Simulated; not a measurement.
# K4Pb2Cd2, PBE: a self-consistent calculation at fixed positions

Program: an electronic-structure code (development build), plane waves with its own PAW datasets. The cell is strained, with displaced atoms. It was generated, and needn't be a real material.

## Input

Lengths are in Å, energies in eV and positions fractional. Keys for the starting density, mixing and convergence are left out.

```yaml
crystal:
  lattice:
    - [-6.542757, -0.216614, -0.206253]
    - [0.030674, -4.333037, 5.340414]
    - [0.319202, 4.59057, 5.542632]
  atoms:
    - { symbol: K, position: [0.740631, 0.296515, 0.017396] }
    - { symbol: K, position: [0.265644, 0.022718, 0.33958] }
    - { symbol: K, position: [0.74644, 0.962623, 0.706402] }
    - { symbol: K, position: [0.21196, 0.691223, 0.994618] }
    - { symbol: Pb, position: [0.786153, 0.774687, 0.210213] }
    - { symbol: Pb, position: [0.262628, 0.234294, 0.73959] }
    - { symbol: Cd, position: [0.993856, 0.459648, 0.476315] }
    - { symbol: Cd, position: [0.511339, 0.562515, 0.500078] }
kpoints:
  mp_grid: { grid: [3, 3, 3], shift: [0.0, 0.0, 0.5] }
magnetization:
  spin_polarized: false
scf:
  occupations: { method: fermi_dirac, width: 0.078 }
  lower_state_search: "off"
hamiltonian:
  pseudopotentials: { kind: paw }
  xc: pbe
basis:
  ecutwfc: 420
```

## Result

- Free energy: -46473.8306 eV per cell, -5809.2288 eV per atom (its zero depends on the PAW datasets)
- Energy extrapolated to zero smearing: -46473.8164 eV per cell
- Valence electrons: 104
- k-points at the start of the run: 14
- Spin: not polarised

Electrons near each atom are the smooth valence density's integral over a sphere (radii in Å: K 1.40, Pb 1.40, Cd 1.40). The spheres may overlap, only waves up to 11 Å⁻¹ are summed, and the values aren't ionic charges.

| Atom | Electrons |
|---|---|
| K 1 | 7.83 |
| K 2 | 7.83 |
| K 3 | 7.83 |
| K 4 | 7.82 |
| Pb 5 | 12.08 |
| Pb 6 | 12.09 |
| Cd 7 | 18.74 |
| Cd 8 | 18.64 |

Long-wave Fourier components of the smooth valence density, as its integral over the cell times exp(-iG·r), in electrons:

| h k l | d, Å | Re | Im |
|---|---|---|---|
| 0 0 1 | 7.035 | -25.1 | -2.05 |
| 0 1 0 | 6.743 | -21.4 | 2.84 |
| 1 0 0 | 6.523 | 2.23 | 1.96 |
| 0 1 1 | 5.429 | 41.1 | 3.87 |
| 1 0 -1 | 5.013 | -7.62 | 8.83 |
| 1 1 0 | 4.711 | -12.9 | -6.33 |
| 1 -1 0 | 4.666 | 9.35 | 4.67 |
| 1 0 1 | 4.583 | 11.8 | -1.84 |
| 0 1 -1 | 4.451 | 5.21 | -1.61 |
| 1 -1 -1 | 4.305 | -0.60 | -12.2 |
| 1 1 1 | 4.053 | 3.39 | 16.7 |
| 1 1 -1 | 3.790 | 19.1 | 15.2 |
| 1 -1 1 | 3.573 | -18.9 | -3.95 |
| 0 0 2 | 3.518 | 16.7 | 0.36 |

This state isn't known to be the ground state.
